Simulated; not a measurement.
# KIr4O8, PBE: a self-consistent calculation at fixed positions

Program: an electronic-structure code (development build), plane waves with its own PAW datasets. The cell is strained, with displaced atoms. It was generated, and needn't be a real material.

## Input

Lengths are in Å, energies in eV and positions fractional. Keys for the starting density, mixing and convergence are left out.

```yaml
crystal:
  lattice:
    - [0.017006, 0.00521, 3.120869]
    - [4.971351, -5.017792, 1.579253]
    - [4.921143, 4.98459, -1.524994]
  atoms:
    - { symbol: K, position: [0.496312, 0.0011, 0.99784] }
    - { symbol: Ir, position: [0.1797, 0.189053, 0.523503] }
    - { symbol: Ir, position: [0.353982, 0.481656, 0.188355] }
    - { symbol: Ir, position: [0.805991, 0.818524, 0.482971] }
    - { symbol: Ir, position: [0.651088, 0.514969, 0.81453] }
    - { symbol: O, position: [0.549511, 0.294051, 0.384655] }
    - { symbol: O, position: [0.846702, 0.611484, 0.296949] }
    - { symbol: O, position: [0.457842, 0.699753, 0.617455] }
    - { symbol: O, position: [0.144394, 0.383381, 0.703078] }
    - { symbol: O, position: [0.817989, 0.048404, 0.641042] }
    - { symbol: O, position: [0.865091, 0.354343, 0.047927] }
    - { symbol: O, position: [0.194994, 0.950712, 0.356894] }
    - { symbol: O, position: [0.161231, 0.641129, 0.950424] }
kpoints:
  mp_grid: { grid: [6, 3, 3], shift: [0.5, 0.0, 0.0] }
magnetization:
  spin_polarized: false
scf:
  occupations: { method: fermi_dirac }
  lower_state_search: "off"
hamiltonian:
  pseudopotentials: { kind: paw }
  xc: pbe
basis:
  ecutwfc: 420
```

## Result

- Free energy: -53809.0507 eV per cell, -4139.1577 eV per atom (its zero depends on the PAW datasets)
- Energy extrapolated to zero smearing: -53808.9246 eV per cell
- Valence electrons: 125
- k-points at the start of the run: 27
- Spin: not polarised

Electrons near each atom are the smooth valence density's integral over a sphere (radii in Å: K 1.40, Ir 1.40, O 0.95). The spheres may overlap, only waves up to 11 Å⁻¹ are summed, and the values aren't ionic charges.

| Atom | Electrons |
|---|---|
| K 1 | 7.83 |
| Ir 2 | 16.75 |
| Ir 3 | 16.68 |
| Ir 4 | 16.65 |
| Ir 5 | 16.73 |
| O 6 | 5.81 |
| O 7 | 5.82 |
| O 8 | 5.80 |
| O 9 | 5.87 |
| O 10 | 5.78 |
| O 11 | 5.75 |
| O 12 | 5.74 |
| O 13 | 5.75 |

Long-wave Fourier components of the smooth valence density, as its integral over the cell times exp(-iG·r), in electrons:

| h k l | d, Å | Re | Im |
|---|---|---|---|
| 0 1 0 | 7.059 | -18.5 | -0.92 |
| 0 0 1 | 7.012 | -18.6 | 0.66 |
| 0 1 -1 | 5.004 | -22.8 | -0.09 |
| 0 1 1 | 4.946 | -21.8 | 0.22 |
| 0 2 0 | 3.529 | 11.2 | 0.83 |
| 0 0 2 | 3.506 | 10.4 | -0.40 |
| 0 2 -1 | 3.167 | 18.1 | -0.09 |
| 0 1 -2 | 3.155 | 34.0 | 0.33 |
| 0 2 1 | 3.138 | 32.6 | -0.92 |
| 0 1 2 | 3.126 | 18.3 | -0.40 |
| 1 1 0 | 2.986 | -4.40 | -1.18 |
| 1 0 0 | 2.982 | -3.71 | 0.17 |
| 1 1 -1 | 2.976 | -2.73 | 0.16 |
| 1 0 -1 | 2.967 | -1.22 | -1.51 |

This state isn't known to be the ground state.
